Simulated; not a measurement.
# VPd2, r2SCAN: a self-consistent calculation at fixed positions

Program: an electronic-structure code (development build), plane waves with its own PAW datasets. The cell is disordered. It was generated, and needn't be a real material.

## Input

Lengths are in Å, energies in eV and positions fractional. Keys for the starting density, mixing and convergence are left out.

```yaml
crystal:
  lattice:
    - [3.797219, -0.250315, 0.027524]
    - [-0.171425, 3.071463, -0.300665]
    - [-0.267251, -0.18181, 3.837217]
  atoms:
    - { symbol: V, position: [0.053565, 0.396292, 0.840419] }
    - { symbol: Pd, position: [0.554779, 0.586539, 0.491627] }
    - { symbol: Pd, position: [0.532167, 0.004275, 0.037786] }
kpoints:
  mp_grid: { grid: [5, 6, 5], shift: [0.5, 0.5, 0.5] }
magnetization:
  spin_polarized: false
scf:
  occupations: { method: fermi_dirac }
  lower_state_search: "off"
hamiltonian:
  pseudopotentials: { kind: paw }
  xc: r2scan
basis:
  ecutwfc: 500
```

## Result

- Free energy: -16885.9812 eV per cell, -5628.6604 eV per atom (its zero depends on the PAW datasets)
- Energy extrapolated to zero smearing: -16885.9168 eV per cell
- Valence electrons: 49
- k-points at the start of the run: 75
- Spin: not polarised

Electrons near each atom are the smooth valence density's integral over a sphere (radii in Å: V 1.40, Pd 1.40). The spheres may overlap, only waves up to 11 Å⁻¹ are summed, and the values aren't ionic charges.

| Atom | Electrons |
|---|---|
| V 1 | 12.36 |
| Pd 2 | 17.97 |
| Pd 3 | 18.09 |

Long-wave Fourier components of the smooth valence density, as the integral over the cell of the density times exp(-iG·r), in electrons:

| h k l | d, Å | Re | Im |
|---|---|---|---|
| 0 0 1 | 3.801 | 4.79 | 4.22 |
| 1 0 0 | 3.766 | -16.9 | 4.11 |
| 0 1 0 | 3.034 | -4.94 | 0.69 |
| 1 0 -1 | 2.785 | 0.97 | -12.2 |
| 1 0 1 | 2.578 | 6.29 | 5.86 |
| 0 1 -1 | 2.564 | 11.4 | -1.04 |
| 1 -1 0 | 2.530 | -3.98 | 9.68 |
| 1 1 0 | 2.224 | -8.93 | -6.65 |
| 0 1 1 | 2.216 | 16.3 | -12.7 |
| 1 -1 1 | 2.180 | -22.0 | 1.16 |
| 1 1 -1 | 2.064 | -16.8 | 9.90 |
| 1 -1 -1 | 2.040 | -12.7 | 3.78 |
| 0 0 2 | 1.901 | 10.6 | 2.57 |
| 2 0 0 | 1.883 | 15.4 | -10.1 |

This state isn't known to be the ground state.
